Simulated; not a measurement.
# Nd2Be2S6, r2SCAN: a self-consistent calculation at fixed positions

Program: an electronic-structure code (development build), plane waves with its own PAW datasets. The cell is a known structure type with other elements put in, then strained and with its atoms displaced. It was generated, and needn't be a real material.

## Input

Lengths are in Å, energies in eV and positions fractional. Keys for the starting density, mixing and convergence are left out.

```yaml
crystal:
  lattice:
    - [3.552959, -0.088597, 0.125853]
    - [1.920662, -6.000116, -0.021288]
    - [-0.310593, -0.127709, -9.235745]
  atoms:
    - { symbol: Nd, position: [0.789337, 0.497152, 0.742403] }
    - { symbol: Nd, position: [0.281357, 0.493104, 0.245269] }
    - { symbol: Be, position: [0.014405, 0.003877, 0.992557] }
    - { symbol: Be, position: [0.000365, 0.992125, 0.488355] }
    - { symbol: S, position: [0.35243, 0.293202, 0.9394] }
    - { symbol: S, position: [0.633661, 0.723364, 0.454802] }
    - { symbol: S, position: [0.64762, 0.740101, 0.045087] }
    - { symbol: S, position: [0.363518, 0.29039, 0.575919] }
    - { symbol: S, position: [0.050362, 0.838782, 0.732916] }
    - { symbol: S, position: [0.941585, 0.134427, 0.258495] }
kpoints:
  mp_grid: { grid: [5, 3, 2], shift: [0.5, 0.0, 0.5] }
magnetization:
  spin_polarized: false
scf:
  occupations: { method: cold, width: 0.0104 }
  lower_state_search: standard
hamiltonian:
  pseudopotentials: { kind: paw }
  xc: r2scan
basis:
  ecutwfc: 500
```

## Result

- Free energy: -20318.2096 eV per cell, -2031.8210 eV per atom (its zero depends on the PAW datasets)
- Energy extrapolated to zero smearing: -20318.2092 eV per cell
- Valence electrons: 68
- k-points at the start of the run: 15
- Spin: not polarised

Electrons near each atom are the smooth valence density's integral over a sphere (radii in Å: Nd 1.40, Be 1.31, S 1.32). The spheres may overlap, only waves up to 11 Å⁻¹ are summed, and the values aren't ionic charges.

| Atom | Electrons |
|---|---|
| Nd 1 | 11.61 |
| Nd 2 | 11.43 |
| Be 3 | 1.35 |
| Be 4 | 1.48 |
| S 5 | 5.35 |
| S 6 | 5.31 |
| S 7 | 5.31 |
| S 8 | 5.34 |
| S 9 | 5.33 |
| S 10 | 5.35 |

Long-wave Fourier components of the smooth valence density, as its integral over the cell times exp(-iG·r), in electrons:

| h k l | d, Å | Re | Im |
|---|---|---|---|
| 0 0 1 | 9.216 | -0.90 | 1.46 |
| 0 1 0 | 5.948 | -17.3 | 0.13 |
| 0 1 1 | 5.069 | -1.25 | -1.84 |
| 0 1 -1 | 4.929 | 1.45 | 0.99 |
| 0 0 2 | 4.608 | -12.9 | -2.25 |
| 0 1 2 | 3.698 | 12.0 | 2.94 |
| 0 1 -2 | 3.590 | 10.7 | 0.54 |
| 1 1 0 | 3.444 | -2.45 | 1.26 |
| 1 0 0 | 3.350 | -0.65 | -0.04 |
| 1 1 -1 | 3.291 | -8.38 | 4.24 |
| 1 0 -1 | 3.227 | 8.09 | -3.25 |
| 1 1 1 | 3.165 | 6.28 | -2.60 |
| 1 0 1 | 3.075 | -8.35 | 1.97 |
| 0 0 3 | 3.072 | 2.49 | 1.18 |

This state isn't known to be the ground state.
